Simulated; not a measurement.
# CoO3La, PBE +U: a self-consistent calculation at fixed positions

Program: an electronic-structure code (development build), plane waves with its own PAW datasets. The cell is a known structure type with other elements put in, at an estimated volume. It was generated, and needn't be a real material.

## Input

Lengths are in Å, energies in eV and positions fractional. Keys for the starting density, mixing and convergence are left out.

```yaml
crystal:
  lattice:
    - [3.96365522, 0.0, 0.0]
    - [0.0, 3.96365522, 0.0]
    - [0.0, 0.0, 3.96365522]
  atoms:
    - { symbol: Co, position: [0.0, 0.0, 0.0], spin: 4.0 }
    - { symbol: O, position: [0.5, 0.0, 0.0] }
    - { symbol: O, position: [0.0, 0.5, 0.0] }
    - { symbol: O, position: [0.0, 0.0, 0.5] }
    - { symbol: La, position: [0.5, 0.5, 0.5] }
kpoints:
  mp_grid: { grid: [5, 5, 5], shift: [0.5, 0.5, 0.5] }
magnetization:
  spin_polarized: true
scf:
  occupations: { method: fermi_dirac, width: 0.0126 }
hamiltonian:
  pseudopotentials: { kind: paw }
  xc: pbe
  hubbard:
    projectors: all-electron-ortho-atomic
    sites: [{ species: Co, l: d, u_eff: 2.89 }]
basis:
  ecutwfc: 420
```

## Result

- Free energy: -13080.3933 eV per cell, -2616.0787 eV per atom (its zero depends on the PAW datasets)
- Energy extrapolated to zero smearing: -13080.3927 eV per cell
- Valence electrons: 46
- k-points at the start of the run: 63 (the crystal's symmetry wasn't imposed)
- Spin: collinear
- Total spin moment of the cell: about 2.0 μB

Electrons near each atom are the smooth valence density's integral over a sphere (radii in Å: Co 1.39, O 0.95, La 1.40). The spheres may overlap, only waves up to 11 Å⁻¹ are summed, and the values aren't ionic charges. The spin moments are the program's own, from other spheres that don't overlap.

| Atom | Electrons | Spin moment, μB |
|---|---|---|
| Co 1 | 17.13 | 1.96 |
| O 2 | 5.64 | -0.04 |
| O 3 | 5.64 | -0.04 |
| O 4 | 5.64 | -0.04 |
| La 5 | 8.03 | 0.01 |

Eigenvalues of the Hubbard occupation matrices (spin up; spin down):

- Co 1 3d: 0.82 0.82 0.99 0.99 1.00; 0.12 0.23 0.23 0.99 0.99

Long-wave Fourier components of the smooth valence density, as its integral over the cell times exp(-iG·r), in electrons:

| h k l | d, Å | Re | Im |
|---|---|---|---|
| 0 0 1 | 3.964 | 13.2 | 0.00 |
| 0 1 0 | 3.964 | 13.2 | 0.00 |
| 1 0 0 | 3.964 | 13.2 | 0.00 |
| 0 1 1 | 2.803 | 11.2 | 0.00 |
| 0 1 -1 | 2.803 | 11.2 | 0.00 |
| 1 0 1 | 2.803 | 11.2 | 0.00 |
| 1 0 -1 | 2.803 | 11.2 | 0.00 |
| 1 1 0 | 2.803 | 11.2 | 0.00 |
| 1 -1 0 | 2.803 | 11.2 | 0.00 |
| 1 1 1 | 2.288 | -2.32 | 0.00 |
| 1 1 -1 | 2.288 | -2.36 | 0.00 |
| 1 -1 1 | 2.288 | -2.36 | 0.00 |
| 1 -1 -1 | 2.288 | -2.36 | 0.00 |
| 0 0 2 | 1.982 | 19.7 | 0.00 |

This state isn't known to be the ground state.
